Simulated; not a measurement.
# ReO6Sr2Zn, a composed functional: a self-consistent calculation at fixed positions

Program: an electronic-structure code (development build), plane waves with its own PAW datasets. The cell is disordered. It was generated, and needn't be a real material.

## Input

Lengths are in Å, energies in eV and positions fractional. Keys for the starting density, mixing and convergence are left out.

```yaml
crystal:
  lattice:
    - [5.201301, 0.854224, -0.417159]
    - [-0.329865, 5.626042, 1.087043]
    - [-0.251913, 0.398142, 4.689197]
  atoms:
    - { symbol: Re, position: [0.369974, 0.508451, 0.278966] }
    - { symbol: O, position: [0.557166, 0.363911, 0.757786] }
    - { symbol: O, position: [0.506675, 0.807038, 0.935496] }
    - { symbol: O, position: [0.361045, 0.101272, 0.555382] }
    - { symbol: O, position: [0.709622, 0.566181, 0.909624] }
    - { symbol: O, position: [0.581177, 0.716347, 0.548104] }
    - { symbol: O, position: [0.324453, 0.246856, 0.961354] }
    - { symbol: Sr, position: [0.896064, 0.288891, 0.419686] }
    - { symbol: Sr, position: [0.088992, 0.724631, 0.677859] }
    - { symbol: Zn, position: [0.82548, 0.955883, 0.068649] }
kpoints:
  mp_grid: { grid: [4, 4, 4], shift: [0.0, 0.0, 0.0] }
magnetization:
  spin_polarized: false
scf:
  occupations: { method: fermi_dirac }
  lower_state_search: "off"
hamiltonian:
  pseudopotentials: { kind: paw }
  xc: { exchange: { slater: 0.7, rpw86: 0.3 }, correlation: pbesol }
basis:
  ecutwfc: 420
```

## Result

- Free energy: -24167.0389 eV per cell, -2416.7039 eV per atom (its zero depends on the PAW datasets)
- Energy extrapolated to zero smearing: -24166.9229 eV per cell
- Valence electrons: 83
- k-points at the start of the run: 36
- Spin: not polarised

Electrons near each atom are the smooth valence density's integral over a sphere (radii in Å: Re 1.40, O 0.95, Sr 1.40, Zn 1.40). The spheres may overlap, only waves up to 11 Å⁻¹ are summed, and the values aren't ionic charges.

| Atom | Electrons |
|---|---|
| Re 1 | 13.41 |
| O 2 | 5.44 |
| O 3 | 5.46 |
| O 4 | 5.38 |
| O 5 | 5.48 |
| O 6 | 5.44 |
| O 7 | 5.33 |
| Sr 8 | 8.23 |
| Sr 9 | 8.24 |
| Zn 10 | 11.19 |

Long-wave Fourier components of the smooth valence density, as its integral over the cell times exp(-iG·r), in electrons:

| h k l | d, Å | Re | Im |
|---|---|---|---|
| 0 1 0 | 5.476 | -8.18 | 3.48 |
| 1 0 0 | 5.210 | -13.7 | 1.82 |
| 0 0 1 | 4.482 | 2.72 | 1.98 |
| 0 1 1 | 4.093 | 1.81 | 6.41 |
| 1 1 0 | 4.034 | 4.84 | 5.71 |
| 1 0 -1 | 3.676 | 0.10 | 11.3 |
| 1 -1 0 | 3.559 | 14.3 | 6.07 |
| 1 -1 -1 | 3.285 | -7.95 | 8.23 |
| 1 0 1 | 3.174 | -2.73 | 4.70 |
| 1 1 1 | 3.156 | 3.62 | 2.04 |
| 0 1 -1 | 3.064 | 9.41 | 1.91 |
| 1 1 -1 | 2.863 | -8.19 | 13.2 |
| 0 2 0 | 2.738 | -0.76 | 1.94 |
| 0 2 1 | 2.709 | 9.16 | -5.78 |

This state isn't known to be the ground state.
